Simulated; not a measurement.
# Y2V2O8, a composed functional: a self-consistent calculation at fixed positions

Program: an electronic-structure code (development build), plane waves with its own PAW datasets. The cell is a known structure type with other elements put in, then strained and with its atoms displaced. It was generated, and needn't be a real material.

## Input

Lengths are in Å, energies in eV and positions fractional. Keys for the starting density, mixing and convergence are left out.

```yaml
crystal:
  lattice:
    - [-3.271136, 3.462183, 3.131652]
    - [3.23028, -3.529128, 3.160555]
    - [3.355202, 3.613195, -3.205817]
  atoms:
    - { symbol: "Y", position: [0.005882, 0.998747, 0.009035] }
    - { symbol: "Y", position: [0.751998, 0.259282, 0.510361] }
    - { symbol: V, position: [0.493847, 0.494463, 0.997192] }
    - { symbol: V, position: [0.266685, 0.755515, 0.495819] }
    - { symbol: O, position: [0.513405, 0.312506, 0.204719] }
    - { symbol: O, position: [0.055232, 0.374336, 0.313686] }
    - { symbol: O, position: [0.110038, 0.312114, 0.785299] }
    - { symbol: O, position: [0.071246, 0.763523, 0.700556] }
    - { symbol: O, position: [0.222248, 0.914804, 0.296446] }
    - { symbol: O, position: [0.669187, 0.486069, 0.79954] }
    - { symbol: O, position: [0.61828, 0.921058, 0.694357] }
    - { symbol: O, position: [0.685855, 0.868959, 0.1927] }
kpoints:
  mp_grid: { grid: [4, 4, 4], shift: [0.5, 0.0, 0.0] }
magnetization:
  spin_polarized: false
scf:
  occupations: { method: methfessel_paxton, width: 0.2613 }
  lower_state_search: "off"
hamiltonian:
  pseudopotentials: { kind: paw }
  xc: { exchange: { rpbe: 0.76, pbe: 0.24 }, correlation: pbesol }
basis:
  ecutwfc: 420
```

## Result

- Free energy: -18136.3981 eV per cell, -1511.3665 eV per atom (its zero depends on the PAW datasets)
- Energy extrapolated to zero smearing: -18136.3981 eV per cell
- Valence electrons: 96
- k-points at the start of the run: 32
- Spin: not polarised

Electrons near each atom are the smooth valence density's integral over a sphere (radii in Å: Y 1.40, V 1.40, O 0.95). The spheres may overlap, only waves up to 11 Å⁻¹ are summed, and the values aren't ionic charges.

| Atom | Electrons |
|---|---|
| Y 1 | 9.30 |
| Y 2 | 9.39 |
| V 3 | 14.10 |
| V 4 | 14.44 |
| O 5 | 5.69 |
| O 6 | 5.81 |
| O 7 | 5.72 |
| O 8 | 5.76 |
| O 9 | 5.75 |
| O 10 | 5.83 |
| O 11 | 5.78 |
| O 12 | 5.80 |

Long-wave Fourier components of the smooth valence density, as its integral over the cell times exp(-iG·r), in electrons:

| h k l | d, Å | Re | Im |
|---|---|---|---|
| 0 0 1 | 4.879 | -0.93 | 0.22 |
| 1 -1 0 | 4.761 | -0.20 | -0.09 |
| 0 1 -1 | 4.750 | -2.06 | -0.73 |
| 1 0 0 | 4.652 | -2.61 | -2.45 |
| 1 0 -1 | 4.578 | -1.45 | 2.68 |
| 0 1 0 | 4.519 | -2.53 | 2.73 |
| 1 -1 1 | 3.536 | 34.0 | -1.20 |
| 1 -1 -1 | 3.292 | 34.0 | -1.30 |
| 1 1 -1 | 3.145 | -0.50 | 2.70 |
| 0 1 -2 | 2.843 | -8.58 | 10.7 |
| 1 0 1 | 2.787 | -9.43 | 8.56 |
| 1 -2 1 | 2.783 | -10.5 | -11.5 |
| 2 -1 0 | 2.756 | -9.78 | 10.2 |
| 1 0 -2 | 2.739 | -11.2 | -9.10 |

This state isn't known to be the ground state.
